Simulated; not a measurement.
# CaAg2Ge2, r2SCAN: a self-consistent calculation at fixed positions

Program: an electronic-structure code (development build), plane waves with its own PAW datasets. The cell is a known structure type with other elements put in, at an estimated volume. It was generated, and needn't be a real material.

## Input

Lengths are in Å, energies in eV and positions fractional. Keys for the starting density, mixing and convergence are left out.

```yaml
crystal:
  lattice:
    - [0.0, 4.486046, 0.0]
    - [4.486046, 0.0, 0.0]
    - [2.243023, 2.243023, -5.179712]
  atoms:
    - { symbol: Ca, position: [0.0, 0.0, 0.0] }
    - { symbol: Ag, position: [0.75, 0.25, 0.5] }
    - { symbol: Ag, position: [0.25, 0.75, 0.5] }
    - { symbol: Ge, position: [0.379, 0.379, 0.242] }
    - { symbol: Ge, position: [0.621, 0.621, 0.758] }
kpoints:
  mp_grid: { grid: [5, 5, 4], shift: [0.0, 0.0, 0.5] }
magnetization:
  spin_polarized: false
scf:
  occupations: { method: gaussian, width: 0.1368 }
  lower_state_search: "off"
hamiltonian:
  pseudopotentials: { kind: paw }
  xc: r2scan
basis:
  ecutwfc: 500
```

## Result

- Free energy: -25636.8143 eV per cell, -5127.3629 eV per atom (its zero depends on the PAW datasets)
- Energy extrapolated to zero smearing: -25636.8039 eV per cell
- Valence electrons: 76
- k-points at the start of the run: 30
- Spin: not polarised

Electrons near each atom are the smooth valence density's integral over a sphere (radii in Å: Ca 1.40, Ag 1.40, Ge 1.40). The spheres may overlap, only waves up to 11 Å⁻¹ are summed, and the values aren't ionic charges.

| Atom | Electrons |
|---|---|
| Ca 1 | 8.26 |
| Ag 2 | 18.26 |
| Ag 3 | 18.26 |
| Ge 4 | 13.05 |
| Ge 5 | 13.05 |

Long-wave Fourier components of the smooth valence density, as its integral over the cell times exp(-iG·r), in electrons:

| h k l | d, Å | Re | Im |
|---|---|---|---|
| 0 0 1 | 5.180 | -23.7 | 0.00 |
| 0 1 0 | 4.117 | -9.42 | 0.00 |
| 0 1 1 | 4.117 | -9.43 | 0.00 |
| 1 0 0 | 4.117 | -9.42 | 0.00 |
| 1 0 1 | 4.117 | -9.43 | 0.00 |
| 1 1 1 | 3.172 | -0.56 | 0.00 |
| 1 -1 0 | 3.172 | -0.55 | 0.00 |
| 0 1 2 | 2.736 | 17.0 | 0.00 |
| 0 1 -1 | 2.736 | 17.0 | 0.00 |
| 1 0 2 | 2.736 | 17.0 | 0.00 |
| 1 0 -1 | 2.736 | 17.0 | 0.00 |
| 1 1 0 | 2.705 | 29.2 | 0.00 |
| 1 1 2 | 2.705 | 29.3 | 0.00 |
| 1 -1 1 | 2.705 | 29.3 | 0.00 |

This state isn't known to be the ground state.
